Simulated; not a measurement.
# ThSi2Mn2, r2SCAN: a self-consistent calculation at fixed positions

Program: an electronic-structure code (development build), plane waves with its own PAW datasets. The cell is strained, with displaced atoms. It was generated, and needn't be a real material.

## Input

Lengths are in Å, energies in eV and positions fractional. Keys for the starting density, mixing and convergence are left out.

```yaml
crystal:
  lattice:
    - [0.087183, 4.132481, 0.073275]
    - [4.087936, 0.087183, 0.084894]
    - [1.976792, 2.014225, -5.188119]
  atoms:
    - { symbol: Th, position: [0.98104, 0.998043, 0.019571] }
    - { symbol: Si, position: [0.374751, 0.363843, 0.253857] }
    - { symbol: Si, position: [0.63099, 0.621788, 0.775277] }
    - { symbol: Mn, position: [0.764583, 0.236041, 0.493275] }
    - { symbol: Mn, position: [0.262641, 0.71772, 0.513393] }
kpoints:
  mp_grid: { grid: [5, 5, 4], shift: [0.0, 0.0, 0.5] }
magnetization:
  spin_polarized: false
scf:
  occupations: { method: gaussian, width: 0.1131 }
  lower_state_search: "off"
hamiltonian:
  pseudopotentials: { kind: paw }
  xc: r2scan
basis:
  ecutwfc: 500
```

## Result

- Free energy: -22331.4150 eV per cell, -4466.2830 eV per atom (its zero depends on the PAW datasets)
- Energy extrapolated to zero smearing: -22331.3883 eV per cell
- Valence electrons: 50
- k-points at the start of the run: 50
- Spin: not polarised

Electrons near each atom are the smooth valence density's integral over a sphere (radii in Å: Th 1.40, Si 1.40, Mn 1.40). The spheres may overlap, only waves up to 11 Å⁻¹ are summed, and the values aren't ionic charges.

| Atom | Electrons |
|---|---|
| Th 1 | 8.49 |
| Si 2 | 3.69 |
| Si 3 | 3.57 |
| Mn 4 | 14.61 |
| Mn 5 | 14.60 |

Long-wave Fourier components of the smooth valence density, as its integral over the cell times exp(-iG·r), in electrons:

| h k l | d, Å | Re | Im |
|---|---|---|---|
| 0 0 1 | 5.261 | -18.1 | -0.48 |
| 1 0 0 | 3.889 | 3.32 | 0.76 |
| 0 1 0 | 3.860 | 1.82 | -0.26 |
| 1 0 1 | 3.798 | 4.23 | 0.16 |
| 0 1 1 | 3.755 | 2.63 | -0.52 |
| 1 1 1 | 2.965 | -14.9 | -0.93 |
| 1 -1 0 | 2.845 | -14.5 | 4.88 |
| 1 0 -1 | 2.720 | 2.64 | 0.90 |
| 0 1 -1 | 2.716 | 6.37 | 0.94 |
| 1 1 0 | 2.645 | 21.7 | 1.50 |
| 0 0 2 | 2.631 | 20.0 | -1.17 |
| 1 0 2 | 2.628 | 1.23 | -0.21 |
| 0 1 2 | 2.609 | 4.66 | -0.61 |
| 1 1 2 | 2.525 | 20.9 | 0.04 |

This state isn't known to be the ground state.
